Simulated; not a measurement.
# Sb4Pd2Nd2As, PBE: a self-consistent calculation at fixed positions

Program: an electronic-structure code (development build), plane waves with its own PAW datasets. The cell is a crystal's, with a point defect. It was generated, and needn't be a real material.

## Input

Lengths are in Å, energies in eV and positions fractional. Keys for the starting density, mixing and convergence are left out.

```yaml
crystal:
  lattice:
    - [4.448647, 0.036004, 0.013299]
    - [0.036004, 4.467102, -0.002903]
    - [0.029063, -0.006345, 9.747665]
  atoms:
    - { symbol: Sb, position: [0.776578, 0.273925, 0.481502] }
    - { symbol: Sb, position: [0.22459, 0.749884, 0.502595] }
    - { symbol: Pd, position: [0.75773, 0.269106, 0.986764] }
    - { symbol: Pd, position: [0.209338, 0.746804, 0.008791] }
    - { symbol: Nd, position: [0.280302, 0.203008, 0.259299] }
    - { symbol: Nd, position: [0.741696, 0.759935, 0.736406] }
    - { symbol: Sb, position: [0.256744, 0.253047, 0.65725] }
    - { symbol: Sb, position: [0.771186, 0.766624, 0.368705] }
    - { symbol: As, position: [0.790051, 0.76759, 0.119392] }
kpoints:
  mp_grid: { grid: [4, 4, 2], shift: [0.5, 0.5, 0.0] }
magnetization:
  spin_polarized: false
scf:
  occupations: { method: fermi_dirac }
  lower_state_search: "off"
hamiltonian:
  pseudopotentials: { kind: paw }
  xc: pbe
basis:
  ecutwfc: 420
```

## Result

- Free energy: -59393.0608 eV per cell, -6599.2290 eV per atom (its zero depends on the PAW datasets)
- Energy extrapolated to zero smearing: -59392.4637 eV per cell
- Valence electrons: 139
- k-points at the start of the run: 16
- Spin: not polarised

Electrons near each atom are the smooth valence density's integral over a sphere (radii in Å: Sb 1.40, Pd 1.40, Nd 1.40, As 1.40). The spheres may overlap, only waves up to 11 Å⁻¹ are summed, and the values aren't ionic charges.

| Atom | Electrons |
|---|---|
| Sb 1 | 13.72 |
| Sb 2 | 13.72 |
| Pd 3 | 17.16 |
| Pd 4 | 17.40 |
| Nd 5 | 11.65 |
| Nd 6 | 11.60 |
| Sb 7 | 13.38 |
| Sb 8 | 13.89 |
| As 9 | 14.61 |

Long-wave Fourier components of the smooth valence density, as its integral over the cell times exp(-iG·r), in electrons:

| h k l | d, Å | Re | Im |
|---|---|---|---|
| 0 0 1 | 9.748 | -2.40 | -9.28 |
| 0 0 2 | 4.874 | 28.8 | -9.02 |
| 0 1 0 | 4.467 | 1.98 | 12.6 |
| 1 0 0 | 4.448 | 9.95 | 12.3 |
| 0 1 -1 | 4.063 | -8.53 | 10.7 |
| 0 1 1 | 4.059 | 8.02 | 2.89 |
| 1 0 1 | 4.056 | 9.06 | 4.69 |
| 1 0 -1 | 4.038 | -4.49 | 9.75 |
| 1 0 2 | 3.295 | -2.71 | 2.64 |
| 0 1 -2 | 3.295 | -6.20 | 4.38 |
| 0 1 2 | 3.291 | -5.09 | 3.64 |
| 1 0 -2 | 3.276 | 20.3 | 4.69 |
| 0 0 3 | 3.249 | 19.2 | -14.1 |
| 1 1 0 | 3.178 | -0.33 | 5.64 |

This state isn't known to be the ground state.
